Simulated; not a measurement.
# Au2Y2O4Sb2K2S4, PBE: a self-consistent calculation at fixed positions

Program: an electronic-structure code (development build), plane waves with its own PAW datasets. The cell is a stack of two films. It was generated, and needn't be a real material.

## Input

Lengths are in Å, energies in eV and positions fractional. Keys for the starting density, mixing and convergence are left out.

```yaml
crystal:
  lattice:
    - [3.974252, -0.053386, -0.087158]
    - [1.940888, 3.248189, -0.022714]
    - [-0.630791, 0.174366, 27.7203]
  atoms:
    - { symbol: Au, position: [0.923661, 0.486533, 0.354858] }
    - { symbol: Au, position: [0.262881, 0.794297, 0.161631] }
    - { symbol: "Y", position: [0.598171, 0.124816, 0.257682] }
    - { symbol: "Y", position: [0.607351, 0.123036, 0.062902] }
    - { symbol: O, position: [0.909752, 0.472781, 0.288031] }
    - { symbol: O, position: [0.243671, 0.823739, 0.095903] }
    - { symbol: O, position: [0.920247, 0.477536, 0.032973] }
    - { symbol: O, position: [0.241744, 0.814043, 0.227566] }
    - { symbol: Sb, position: [0.356221, 0.603205, 0.501304] }
    - { symbol: Sb, position: [0.051064, 0.254206, 0.805142] }
    - { symbol: K, position: [0.713813, 0.910102, 0.654487] }
    - { symbol: K, position: [0.368312, 0.579091, 0.955119] }
    - { symbol: S, position: [0.027723, 0.257066, 0.56296] }
    - { symbol: S, position: [0.699224, 0.918594, 0.868034] }
    - { symbol: S, position: [0.699432, 0.941962, 0.43857] }
    - { symbol: S, position: [0.370144, 0.590957, 0.739565] }
kpoints:
  mp_grid: { grid: [5, 6, 1], shift: [0.0, 0.0, 0.5] }
magnetization:
  spin_polarized: false
scf:
  occupations: { method: fermi_dirac }
  lower_state_search: "off"
hamiltonian:
  pseudopotentials: { kind: paw }
  xc: pbe
basis:
  ecutwfc: 420
```

## Result

- Free energy: -55927.7550 eV per cell, -3495.4847 eV per atom (its zero depends on the PAW datasets)
- Energy extrapolated to zero smearing: -55927.7469 eV per cell
- Valence electrons: 156
- k-points at the start of the run: 16
- Spin: not polarised

Electrons near each atom are the smooth valence density's integral over a sphere (radii in Å: Au 1.40, Y 1.40, O 0.95, Sb 1.40, K 1.40, S 1.32). The spheres may overlap, only waves up to 11 Å⁻¹ are summed, and the values aren't ionic charges.

| Atom | Electrons |
|---|---|
| Au 1 | 17.96 |
| Au 2 | 18.56 |
| Y 3 | 8.80 |
| Y 4 | 8.80 |
| O 5 | 5.77 |
| O 6 | 5.80 |
| O 7 | 5.61 |
| O 8 | 5.81 |
| Sb 9 | 12.80 |
| Sb 10 | 12.76 |
| K 11 | 7.83 |
| K 12 | 7.85 |
| S 13 | 5.22 |
| S 14 | 5.22 |
| S 15 | 5.15 |
| S 16 | 5.19 |

Long-wave Fourier components of the smooth valence density, as its integral over the cell times exp(-iG·r), in electrons:

| h k l | d, Å | Re | Im |
|---|---|---|---|
| 0 0 1 | 27.698 | 4.42 | -28.1 |
| 0 0 2 | 13.849 | -9.84 | -1.44 |
| 0 0 3 | 9.233 | -11.5 | -8.28 |
| 0 0 4 | 6.925 | 4.37 | -16.1 |
| 0 0 5 | 5.540 | -1.80 | 2.57 |
| 0 0 6 | 4.616 | 18.6 | 0.35 |
| 0 0 7 | 3.957 | -22.7 | 5.33 |
| 0 0 8 | 3.462 | 0.66 | -6.27 |
| 1 0 0 | 3.436 | 6.90 | -10.6 |
| 1 0 -1 | 3.429 | 0.46 | -9.08 |
| 1 0 1 | 3.392 | -9.34 | -12.3 |
| 1 0 -2 | 3.371 | 5.09 | -16.7 |
| 1 1 0 | 3.355 | 6.30 | -8.24 |
| 1 1 -1 | 3.343 | 14.3 | 4.97 |

This state isn't known to be the ground state.
